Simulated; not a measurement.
# Se3, r2SCAN: a self-consistent calculation at fixed positions

Program: an electronic-structure code (development build), plane waves with its own PAW datasets. The cell is strained, with displaced atoms. It was generated, and needn't be a real material.

## Input

Lengths are in Å, energies in eV and positions fractional. Keys for the starting density, mixing and convergence are left out.

```yaml
crystal:
  lattice:
    - [2.274531, 3.894959, 0.004132]
    - [-2.170441, 3.834863, 0.007663]
    - [-0.004006, 0.007726, 4.987935]
  atoms:
    - { symbol: Se, position: [0.209441, 0.764643, 0.326818] }
    - { symbol: Se, position: [0.015647, 0.250001, 0.635442] }
    - { symbol: Se, position: [0.777392, 0.000719, 0.014] }
kpoints:
  mp_grid: { grid: [5, 5, 4], shift: [0.5, 0.0, 0.5] }
magnetization:
  spin_polarized: false
scf:
  occupations: { method: fermi_dirac }
  lower_state_search: "off"
hamiltonian:
  pseudopotentials: { kind: paw }
  xc: r2scan
basis:
  ecutwfc: 500
```

## Result

- Free energy: -16434.1145 eV per cell, -5478.0382 eV per atom (its zero depends on the PAW datasets)
- Energy extrapolated to zero smearing: -16434.1124 eV per cell
- Valence electrons: 48
- k-points at the start of the run: 50
- Spin: not polarised

Electrons near each atom are the smooth valence density's integral over a sphere (radii in Å: Se 1.40). The spheres may overlap, only waves up to 11 Å⁻¹ are summed, and the values aren't ionic charges.

| Atom | Electrons |
|---|---|
| Se 1 | 14.96 |
| Se 2 | 14.82 |
| Se 3 | 14.89 |

Long-wave Fourier components of the smooth valence density, as its integral over the cell times exp(-iG·r), in electrons:

| h k l | d, Å | Re | Im |
|---|---|---|---|
| 0 0 1 | 4.988 | -1.71 | -2.97 |
| 1 0 0 | 3.898 | 17.6 | -0.94 |
| 1 1 0 | 3.864 | 13.1 | 1.84 |
| 0 1 0 | 3.808 | 13.4 | -0.12 |
| 1 0 1 | 3.071 | -14.2 | 22.0 |
| 1 0 -1 | 3.071 | 0.96 | 10.7 |
| 1 1 1 | 3.059 | 8.29 | 6.47 |
| 1 1 -1 | 3.050 | -13.1 | 27.6 |
| 0 1 1 | 3.031 | 28.1 | 0.31 |
| 0 1 -1 | 3.022 | -7.32 | 3.93 |
| 0 0 2 | 2.494 | 2.72 | -3.29 |
| 2 1 0 | 2.255 | -6.40 | -13.3 |
| 1 -1 0 | 2.222 | -5.83 | 13.9 |
| 1 2 0 | 2.203 | -7.64 | 17.6 |

This state isn't known to be the ground state.
